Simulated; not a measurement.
# Ba2Zn2F8, r2SCAN: a self-consistent calculation at fixed positions

Program: an electronic-structure code (development build), plane waves with its own PAW datasets. The cell is a known structure type with other elements put in, at an estimated volume. It was generated, and needn't be a real material.

## Input

Lengths are in Å, energies in eV and positions fractional. Keys for the starting density, mixing and convergence are left out.

```yaml
crystal:
  lattice:
    - [4.167352, 0.0, 0.0]
    - [2.083676, -7.316186, 0.0]
    - [0.0, 0.0, -5.87973]
  atoms:
    - { symbol: Ba, position: [0.85147, 0.29706, 0.4637] }
    - { symbol: Ba, position: [0.14853, 0.70294, 0.9637] }
    - { symbol: Zn, position: [0.4135, 0.173, 0.0] }
    - { symbol: Zn, position: [0.5865, 0.827, 0.5] }
    - { symbol: F, position: [0.3064, 0.3872, 0.197] }
    - { symbol: F, position: [0.6936, 0.6128, 0.697] }
    - { symbol: F, position: [0.3344, 0.3312, 0.7394] }
    - { symbol: F, position: [0.6656, 0.6688, 0.2394] }
    - { symbol: F, position: [0.4727, 0.0546, 0.3082] }
    - { symbol: F, position: [0.5273, 0.9454, 0.8082] }
    - { symbol: F, position: [0.9219, 0.1562, 0.0101] }
    - { symbol: F, position: [0.0781, 0.8438, 0.5101] }
kpoints:
  mp_grid: { grid: [5, 3, 3], shift: [0.5, 0.0, 0.5] }
magnetization:
  spin_polarized: false
scf:
  occupations: { method: fermi_dirac }
  lower_state_search: "off"
hamiltonian:
  pseudopotentials: { kind: paw }
  xc: r2scan
total_charge: -2
basis:
  ecutwfc: 500
```

## Result

- Free energy: -25053.6156 eV per cell, -2087.8013 eV per atom (its zero depends on the PAW datasets)
- Energy extrapolated to zero smearing: -25053.5382 eV per cell
- Valence electrons: 102
- k-points at the start of the run: 16
- Spin: not polarised

Electrons near each atom are the smooth valence density's integral over a sphere (radii in Å: Ba 1.40, Zn 1.40, F 0.96). The spheres may overlap, only waves up to 11 Å⁻¹ are summed, and the values aren't ionic charges.

| Atom | Electrons |
|---|---|
| Ba 1 | 7.43 |
| Ba 2 | 7.43 |
| Zn 3 | 11.96 |
| Zn 4 | 11.96 |
| F 5 | 6.80 |
| F 6 | 6.80 |
| F 7 | 6.79 |
| F 8 | 6.79 |
| F 9 | 6.79 |
| F 10 | 6.79 |
| F 11 | 6.76 |
| F 12 | 6.76 |

Long-wave Fourier components of the smooth valence density, as its integral over the cell times exp(-iG·r), in electrons:

| h k l | d, Å | Re | Im |
|---|---|---|---|
| 0 1 0 | 7.316 | 9.08 | 0.00 |
| 0 1 1 | 4.583 | -3.96 | -17.7 |
| 0 1 -1 | 4.583 | 3.96 | -17.7 |
| 1 0 0 | 4.008 | -21.9 | 0.00 |
| 1 1 0 | 4.008 | -21.9 | 0.00 |
| 0 2 0 | 3.658 | -17.8 | 0.00 |
| 1 0 1 | 3.312 | -0.32 | -12.2 |
| 1 0 -1 | 3.312 | 0.32 | -12.2 |
| 1 1 1 | 3.312 | 0.32 | 12.2 |
| 1 1 -1 | 3.312 | -0.32 | 12.2 |
| 1 2 0 | 3.168 | 6.40 | 0.00 |
| 1 -1 0 | 3.168 | 6.40 | 0.00 |
| 0 2 1 | 3.106 | -5.42 | -22.9 |
| 0 2 -1 | 3.106 | 5.42 | -22.9 |

This state isn't known to be the ground state.
